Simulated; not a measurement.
# F14I2, PBE: a self-consistent calculation at fixed positions

Program: an electronic-structure code (development build), plane waves with its own PAW datasets. The cell is strained, with displaced atoms. It was generated, and needn't be a real material.

## Input

Lengths are in Å, energies in eV and positions fractional. Keys for the starting density, mixing and convergence are left out.

```yaml
crystal:
  lattice:
    - [-8.808457, -0.147459, 0.0214]
    - [-0.082343, -4.479973, 3.249679]
    - [0.067309, 4.385153, 3.112699]
  atoms:
    - { symbol: F, position: [0.935225, 0.167708, 0.336222] }
    - { symbol: F, position: [0.066303, 0.327523, 0.158808] }
    - { symbol: F, position: [0.567515, 0.661697, 0.827994] }
    - { symbol: F, position: [0.435327, 0.841805, 0.676216] }
    - { symbol: I, position: [0.003465, 0.984263, 0.99687] }
    - { symbol: I, position: [0.496347, 0.489836, 0.511262] }
    - { symbol: F, position: [0.160009, 0.919455, 0.162644] }
    - { symbol: F, position: [0.833302, 0.161585, 0.911008] }
    - { symbol: F, position: [0.334581, 0.413273, 0.668461] }
    - { symbol: F, position: [0.658842, 0.665591, 0.421385] }
    - { symbol: F, position: [0.00058, 0.297238, 0.288705] }
    - { symbol: F, position: [0.499467, 0.800732, 0.805469] }
    - { symbol: F, position: [0.883289, 0.950465, 0.262254] }
    - { symbol: F, position: [0.113208, 0.266356, 0.939237] }
    - { symbol: F, position: [0.615511, 0.450293, 0.759007] }
    - { symbol: F, position: [0.391445, 0.765544, 0.436874] }
kpoints:
  mp_grid: { grid: [2, 4, 4], shift: [0.5, 0.0, 0.0] }
magnetization:
  spin_polarized: false
scf:
  occupations: { method: fermi_dirac }
  lower_state_search: "off"
hamiltonian:
  pseudopotentials: { kind: paw }
  xc: pbe
basis:
  ecutwfc: 420
```

## Result

- Free energy: -26184.3458 eV per cell, -1636.5216 eV per atom (its zero depends on the PAW datasets)
- Energy extrapolated to zero smearing: -26184.2442 eV per cell
- Valence electrons: 132
- k-points at the start of the run: 16
- Spin: not polarised

Electrons near each atom are the smooth valence density's integral over a sphere (radii in Å: F 0.96, I 1.40). The spheres may overlap, only waves up to 11 Å⁻¹ are summed, and the values aren't ionic charges.

| Atom | Electrons |
|---|---|
| F 1 | 9.15 |
| F 2 | 9.65 |
| F 3 | 9.71 |
| F 4 | 9.44 |
| I 5 | 17.28 |
| I 6 | 17.60 |
| F 7 | 6.91 |
| F 8 | 6.79 |
| F 9 | 6.82 |
| F 10 | 6.77 |
| F 11 | 10.40 |
| F 12 | 10.65 |
| F 13 | 7.45 |
| F 14 | 7.53 |
| F 15 | 7.77 |
| F 16 | 7.37 |

Long-wave Fourier components of the smooth valence density, as its integral over the cell times exp(-iG·r), in electrons:

| h k l | d, Å | Re | Im |
|---|---|---|---|
| 1 0 0 | 8.805 | -0.15 | -0.34 |
| 0 1 0 | 5.242 | 0.69 | -0.08 |
| 0 0 1 | 5.094 | 0.79 | 1.86 |
| 1 1 0 | 4.551 | 38.6 | -37.3 |
| 1 -1 0 | 4.459 | 39.1 | 37.2 |
| 1 0 -1 | 4.440 | 39.5 | 38.1 |
| 0 1 -1 | 4.429 | 38.9 | 2.96 |
| 2 0 0 | 4.402 | 45.6 | -0.55 |
| 1 0 1 | 4.379 | 39.1 | -39.3 |
| 1 1 -1 | 4.011 | -1.42 | -0.29 |
| 1 -1 1 | 3.905 | 1.68 | 0.93 |
| 2 1 0 | 3.410 | -0.69 | 16.7 |
| 2 0 -1 | 3.358 | -1.56 | -16.6 |
| 2 -1 0 | 3.333 | 1.21 | 14.5 |

This state isn't known to be the ground state.
